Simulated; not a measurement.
# PdZr, r2SCAN +U with spin-orbit coupling: a self-consistent calculation at fixed positions

Program: an electronic-structure code (development build), plane waves with its own PAW datasets. The cell is a known structure type with other elements put in, at an estimated volume. It was generated, and needn't be a real material.

## Input

Lengths are in Å, energies in eV and positions fractional. Keys for the starting density, mixing and convergence are left out.

```yaml
crystal:
  lattice:
    - [3.328889, 0.0, 0.0]
    - [0.0, 3.328889, 0.0]
    - [0.0, 0.0, 3.328889]
  atoms:
    - { symbol: Pd, position: [0.0, 0.0, 0.0], spin: 1, spin_axis: [-0.00771, -0.5075, -0.86162] }
    - { symbol: Zr, position: [0.5, 0.5, 0.5] }
kpoints:
  mp_grid: { grid: [5, 5, 5], shift: [0.5, 0.5, 0.5] }
magnetization:
  noncollinear: true
  spin_orbit: true
scf:
  occupations: { method: fermi_dirac, width: 0.0173 }
hamiltonian:
  pseudopotentials: { kind: paw_fr }
  xc: r2scan
  hubbard:
    projectors: all-electron-ortho-atomic
    sites: [{ species: Pd, l: d, u_eff: 3.58 }]
basis:
  ecutwfc: 500
```

## Result

- Free energy: -11168.5342 eV per cell, -5584.2671 eV per atom (its zero depends on the PAW datasets)
- Energy extrapolated to zero smearing: -11168.5328 eV per cell
- Valence electrons: 30
- k-points at the start of the run: 63
- Spin: spinor wavefunctions
- Total spin moment of the cell: about (0.0, -0.1, -0.2) μB

Electrons near each atom are the smooth valence density's integral over a sphere (radii in Å: Pd 1.40, Zr 1.40). The spheres may overlap, only waves up to 11 Å⁻¹ are summed, and the values aren't ionic charges. The spin moments are the program's own, under a smooth weight round each atom that overlaps its neighbours', so an atom can show some of a neighbour's spin and they needn't add up to the total.

| Atom | Electrons | Spin moment (x, y, z), μB |
|---|---|---|
| Pd 1 | 17.55 | 0.00, -0.03, -0.04 |
| Zr 2 | 9.97 | 0.00, -0.05, -0.08 |

Eigenvalues of the Hubbard occupation matrices (spin and orbital together):

- Pd 1 4d: 0.93 0.93 0.93 0.93 0.94 0.94 0.94 0.94 0.95 0.95

Long-wave Fourier components of the smooth valence density, as the integral over the cell of the density times exp(-iG·r), in electrons:

| h k l | d, Å | Re | Im |
|---|---|---|---|
| 0 0 1 | 3.329 | 6.09 | 0.00 |
| 0 1 0 | 3.329 | 6.09 | 0.00 |
| 1 0 0 | 3.329 | 6.09 | 0.00 |
| 0 1 1 | 2.354 | 13.4 | 0.00 |
| 0 1 -1 | 2.354 | 13.4 | 0.00 |
| 1 0 1 | 2.354 | 13.4 | 0.00 |
| 1 0 -1 | 2.354 | 13.4 | 0.00 |
| 1 1 0 | 2.354 | 13.4 | 0.00 |
| 1 -1 0 | 2.354 | 13.4 | 0.00 |
| 1 1 1 | 1.922 | 3.96 | 0.00 |
| 1 1 -1 | 1.922 | 3.96 | 0.00 |
| 1 -1 1 | 1.922 | 3.96 | 0.00 |
| 1 -1 -1 | 1.922 | 3.96 | 0.00 |
| 0 0 2 | 1.664 | 7.40 | 0.00 |

This state isn't known to be the ground state.
